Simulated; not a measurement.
# Ba2Ge2, PBE: a self-consistent calculation at fixed positions

Program: an electronic-structure code (development build), plane waves with its own PAW datasets. The cell is strained, with displaced atoms. It was generated, and needn't be a real material.

## Input

Lengths are in Å, energies in eV and positions fractional. Keys for the starting density, mixing and convergence are left out.

```yaml
crystal:
  lattice:
    - [5.096187, 0.033284, -0.009763]
    - [2.508794, -5.967928, -0.009702]
    - [0.0083, -0.003471, -4.312139]
  atoms:
    - { symbol: Ba, position: [0.102548, 0.756638, 0.756965] }
    - { symbol: Ba, position: [0.893869, 0.258372, 0.211092] }
    - { symbol: Ge, position: [0.471022, 0.139057, 0.784055] }
    - { symbol: Ge, position: [0.536813, 0.855191, 0.117809] }
kpoints:
  mp_grid: { grid: [4, 3, 4], shift: [0.5, 0.0, 0.0] }
magnetization:
  spin_polarized: false
scf:
  occupations: { method: fermi_dirac }
  lower_state_search: "off"
hamiltonian:
  pseudopotentials: { kind: paw }
  xc: pbe
basis:
  ecutwfc: 420
```

## Result

- Free energy: -20490.2346 eV per cell, -5122.5586 eV per atom (its zero depends on the PAW datasets)
- Energy extrapolated to zero smearing: -20490.1972 eV per cell
- Valence electrons: 48
- k-points at the start of the run: 24
- Spin: not polarised

Electrons near each atom are the smooth valence density's integral over a sphere (radii in Å: Ba 1.40, Ge 1.40). The spheres may overlap, only waves up to 11 Å⁻¹ are summed, and the values aren't ionic charges.

| Atom | Electrons |
|---|---|
| Ba 1 | 7.47 |
| Ba 2 | 7.42 |
| Ge 3 | 13.03 |
| Ge 4 | 13.06 |

Long-wave Fourier components of the smooth valence density, as its integral over the cell times exp(-iG·r), in electrons:

| h k l | d, Å | Re | Im |
|---|---|---|---|
| 0 1 0 | 5.984 | 15.9 | 0.30 |
| 1 0 0 | 4.711 | -13.5 | 0.68 |
| 1 1 0 | 4.667 | -11.0 | -0.14 |
| 0 0 1 | 4.312 | 12.6 | 3.68 |
| 0 1 1 | 3.501 | 11.1 | 6.24 |
| 0 1 -1 | 3.496 | 1.07 | 0.96 |
| 1 0 1 | 3.185 | -0.53 | -1.11 |
| 1 0 -1 | 3.176 | -16.3 | 4.70 |
| 1 1 1 | 3.174 | -23.3 | -5.95 |
| 1 -1 0 | 3.162 | -13.6 | 0.12 |
| 1 1 -1 | 3.160 | 9.67 | -1.93 |
| 1 2 0 | 3.122 | -5.63 | 0.50 |
| 0 2 0 | 2.992 | -11.1 | 0.50 |
| 1 -1 1 | 2.551 | 12.3 | 2.99 |

This state isn't known to be the ground state.
